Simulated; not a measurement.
# S8Si4Ba2, r2SCAN: a self-consistent calculation at fixed positions

Program: an electronic-structure code (development build), plane waves with its own PAW datasets. The cell is a slab in vacuum. It was generated, and needn't be a real material.

## Input

Lengths are in Å, energies in eV and positions fractional. Keys for the starting density, mixing and convergence are left out.

```yaml
crystal:
  lattice:
    - [6.359857, 0.0, 0.0]
    - [0.713246, -8.763334, 0.0]
    - [0.0, 0.0, 13.171905]
  atoms:
    - { symbol: S, position: [0.851121, 0.087422, 0.117856] }
    - { symbol: S, position: [0.39814, 0.057996, 0.138711] }
    - { symbol: Si, position: [0.946763, 0.935385, 0.378389] }
    - { symbol: Si, position: [0.332888, 0.408345, 0.266243] }
    - { symbol: Si, position: [0.079162, 0.154088, 0.192141] }
    - { symbol: Si, position: [0.632749, 0.090233, 0.208846] }
    - { symbol: S, position: [0.100961, 0.383191, 0.188687] }
    - { symbol: S, position: [0.707983, 0.882238, 0.312927] }
    - { symbol: Ba, position: [0.843743, 0.53541, 0.401099] }
    - { symbol: Ba, position: [0.093633, 0.741752, 0.089586] }
    - { symbol: S, position: [0.597479, 0.260389, 0.295241] }
    - { symbol: S, position: [0.11961, 0.0913, 0.346871] }
    - { symbol: S, position: [0.617051, 0.602167, 0.054526] }
    - { symbol: S, position: [0.342517, 0.615943, 0.318444] }
kpoints:
  mp_grid: { grid: [3, 2, 1], shift: [0.0, 0.5, 0.0] }
magnetization:
  spin_polarized: false
scf:
  occupations: { method: gaussian, width: 0.0392 }
  lower_state_search: "off"
hamiltonian:
  pseudopotentials: { kind: paw }
  xc: r2scan
basis:
  ecutwfc: 500
```

## Result

- Free energy: -21731.5106 eV per cell, -1552.2508 eV per atom (its zero depends on the PAW datasets)
- Energy extrapolated to zero smearing: -21731.5103 eV per cell
- Valence electrons: 84
- k-points at the start of the run: 3
- Spin: not polarised

Electrons near each atom are the smooth valence density's integral over a sphere (radii in Å: S 1.32, Si 1.40, Ba 1.40). The spheres may overlap, only waves up to 11 Å⁻¹ are summed, and the values aren't ionic charges.

| Atom | Electrons |
|---|---|
| S 1 | 6.06 |
| S 2 | 5.84 |
| Si 3 | 4.48 |
| Si 4 | 4.71 |
| Si 5 | 4.63 |
| Si 6 | 5.56 |
| S 7 | 5.92 |
| S 8 | 5.72 |
| Ba 9 | 7.28 |
| Ba 10 | 7.27 |
| S 11 | 5.85 |
| S 12 | 5.76 |
| S 13 | 5.08 |
| S 14 | 5.51 |

Long-wave Fourier components of the smooth valence density, as its integral over the cell times exp(-iG·r), in electrons:

| h k l | d, Å | Re | Im |
|---|---|---|---|
| 0 0 1 | 13.172 | 5.84 | -60.2 |
| 0 1 0 | 8.763 | 1.75 | -0.79 |
| 0 1 1 | 7.296 | -2.42 | -1.91 |
| 0 1 -1 | 7.296 | 9.34 | 5.66 |
| 0 0 2 | 6.586 | -14.8 | -1.19 |
| 1 0 0 | 6.339 | 6.29 | 2.87 |
| 1 0 1 | 5.712 | -2.11 | -6.67 |
| 1 0 -1 | 5.712 | -1.50 | -0.61 |
| 1 1 0 | 5.346 | 1.04 | 3.51 |
| 0 1 2 | 5.265 | -7.18 | 6.52 |
| 0 1 -2 | 5.265 | -2.73 | 18.7 |
| 1 1 1 | 4.954 | 7.81 | 2.14 |
| 1 1 -1 | 4.954 | -2.73 | 1.67 |
| 1 -1 0 | 4.949 | 3.91 | 0.39 |

This state isn't known to be the ground state.
